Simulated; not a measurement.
# SeBi2O2, r2SCAN with spin-orbit coupling: a self-consistent calculation at fixed positions

Program: an electronic-structure code (development build), plane waves with its own PAW datasets. The cell is strained, with displaced atoms. It was generated, and needn't be a real material.

## Input

Lengths are in Å, energies in eV and positions fractional. Keys for the starting density, mixing and convergence are left out.

```yaml
crystal:
  lattice:
    - [-0.029471, 3.966655, -0.063102]
    - [3.895845, -0.029471, -0.017428]
    - [1.960538, 2.067623, -6.198386]
  atoms:
    - { symbol: Se, position: [0.007429, 0.007485, 0.99705] }
    - { symbol: Bi, position: [0.359491, 0.364538, 0.288411] }
    - { symbol: Bi, position: [0.644067, 0.637382, 0.706951] }
    - { symbol: O, position: [0.517204, 0.983475, 0.993053] }
    - { symbol: O, position: [0.001769, 0.510208, 0.98998] }
kpoints:
  mp_grid: { grid: [5, 5, 3], shift: [0.5, 0.0, 0.0] }
magnetization:
  noncollinear: true
  spin_orbit: true
scf:
  occupations: { method: fermi_dirac }
hamiltonian:
  pseudopotentials: { kind: paw_fr }
  xc: r2scan
basis:
  ecutwfc: 500
```

## Result

- Free energy: -31360.7847 eV per cell, -6272.1569 eV per atom (its zero depends on the PAW datasets)
- Energy extrapolated to zero smearing: -31360.7533 eV per cell
- Valence electrons: 58
- k-points at the start of the run: 38
- Spin: spinor wavefunctions, with every site's spin moment under 0.01 μB

Electrons near each atom are the smooth valence density's integral over a sphere (radii in Å: Se 1.40, Bi 1.40, O 0.95). The spheres may overlap, only waves up to 11 Å⁻¹ are summed, and the values aren't ionic charges.

| Atom | Electrons |
|---|---|
| Se 1 | 15.57 |
| Bi 2 | 12.70 |
| Bi 3 | 12.69 |
| O 4 | 5.71 |
| O 5 | 5.73 |

Long-wave Fourier components of the smooth valence density, as the integral over the cell of the density times exp(-iG·r), in electrons:

| h k l | d, Å | Re | Im |
|---|---|---|---|
| 0 0 1 | 6.156 | 19.1 | 0.76 |
| 1 0 1 | 3.810 | 0.71 | 0.18 |
| 1 0 0 | 3.739 | 0.18 | 0.03 |
| 0 1 1 | 3.724 | 1.29 | 0.29 |
| 0 1 0 | 3.704 | -0.38 | 0.32 |
| 0 0 2 | 3.078 | 5.56 | 0.95 |
| 1 0 2 | 2.898 | 24.5 | 0.74 |
| 0 1 2 | 2.838 | 24.2 | 0.78 |
| 0 1 -1 | 2.812 | 23.4 | -0.14 |
| 1 0 -1 | 2.807 | 23.6 | -0.69 |
| 1 -1 0 | 2.800 | 16.5 | 0.59 |
| 1 1 1 | 2.758 | 16.1 | -0.96 |
| 1 -1 1 | 2.564 | -0.97 | 0.34 |
| 1 1 2 | 2.544 | -2.39 | -1.13 |

This state isn't known to be the ground state.
